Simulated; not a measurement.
# Eu2Be2K2S8, PBE: a self-consistent calculation at fixed positions

Program: an electronic-structure code (development build), plane waves with its own PAW datasets. The cell is a known structure type with other elements put in, at an estimated volume. It was generated, and needn't be a real material.

## Input

Lengths are in Å, energies in eV and positions fractional. Keys for the starting density, mixing and convergence are left out.

```yaml
crystal:
  lattice:
    - [6.35142, 0.0, 0.0]
    - [0.0, 6.487034, 0.0]
    - [-2.565837, 0.0, 7.991638]
  atoms:
    - { symbol: Eu, position: [0.2698, 0.96425, 0.94753] }
    - { symbol: Eu, position: [0.7302, 0.46425, 0.05247] }
    - { symbol: Be, position: [0.72077, 0.99863, 0.82084] }
    - { symbol: Be, position: [0.27923, 0.49863, 0.17916] }
    - { symbol: K, position: [0.2329, 0.9821, 0.4361] }
    - { symbol: K, position: [0.7671, 0.4821, 0.5639] }
    - { symbol: S, position: [0.4741, 0.2375, 0.7753] }
    - { symbol: S, position: [0.5259, 0.7375, 0.2247] }
    - { symbol: S, position: [0.4843, 0.228, 0.2084] }
    - { symbol: S, position: [0.5157, 0.728, 0.7916] }
    - { symbol: S, position: [0.9208, 0.0008, 0.6589] }
    - { symbol: S, position: [0.0792, 0.5008, 0.3411] }
    - { symbol: S, position: [0.0729, 0.5567, 0.927] }
    - { symbol: S, position: [0.9271, 0.0567, 0.073] }
kpoints:
  mp_grid: { grid: [3, 3, 3], shift: [0.0, 0.0, 0.0] }
magnetization:
  spin_polarized: false
scf:
  occupations: { method: fermi_dirac }
  lower_state_search: "off"
hamiltonian:
  pseudopotentials: { kind: paw }
  xc: pbe
basis:
  ecutwfc: 420
```

## Result

- Free energy: -28012.7916 eV per cell, -2000.9137 eV per atom (its zero depends on the PAW datasets)
- Energy extrapolated to zero smearing: -28012.0716 eV per cell
- Valence electrons: 104
- k-points at the start of the run: 10
- Spin: not polarised

Electrons near each atom are the smooth valence density's integral over a sphere (radii in Å: Eu 1.40, Be 1.31, K 1.40, S 1.32). The spheres may overlap, only waves up to 11 Å⁻¹ are summed, and the values aren't ionic charges.

| Atom | Electrons |
|---|---|
| Eu 1 | 14.72 |
| Eu 2 | 14.72 |
| Be 3 | 2.24 |
| Be 4 | 2.24 |
| K 5 | 7.84 |
| K 6 | 7.84 |
| S 7 | 5.26 |
| S 8 | 5.26 |
| S 9 | 5.27 |
| S 10 | 5.27 |
| S 11 | 5.23 |
| S 12 | 5.23 |
| S 13 | 5.25 |
| S 14 | 5.25 |

Long-wave Fourier components of the smooth valence density, as its integral over the cell times exp(-iG·r), in electrons:

| h k l | d, Å | Re | Im |
|---|---|---|---|
| 0 0 1 | 7.992 | 23.8 | 0.00 |
| 1 0 0 | 6.047 | -4.38 | 0.00 |
| 1 0 -1 | 5.740 | -5.28 | 0.00 |
| 0 1 1 | 5.037 | -2.44 | 8.60 |
| 0 1 -1 | 5.037 | 2.44 | -8.60 |
| 1 1 0 | 4.423 | 6.14 | -27.8 |
| 1 -1 0 | 4.423 | -6.14 | -27.8 |
| 1 1 -1 | 4.299 | 5.49 | -10.7 |
| 1 -1 -1 | 4.299 | -5.49 | -10.7 |
| 1 0 1 | 4.239 | -5.11 | 0.00 |
| 0 0 2 | 3.996 | 13.7 | 0.00 |
| 1 0 -2 | 3.932 | -13.8 | 0.00 |
| 1 1 1 | 3.549 | 3.18 | -6.89 |
| 1 -1 1 | 3.549 | -3.18 | -6.89 |

This state isn't known to be the ground state.
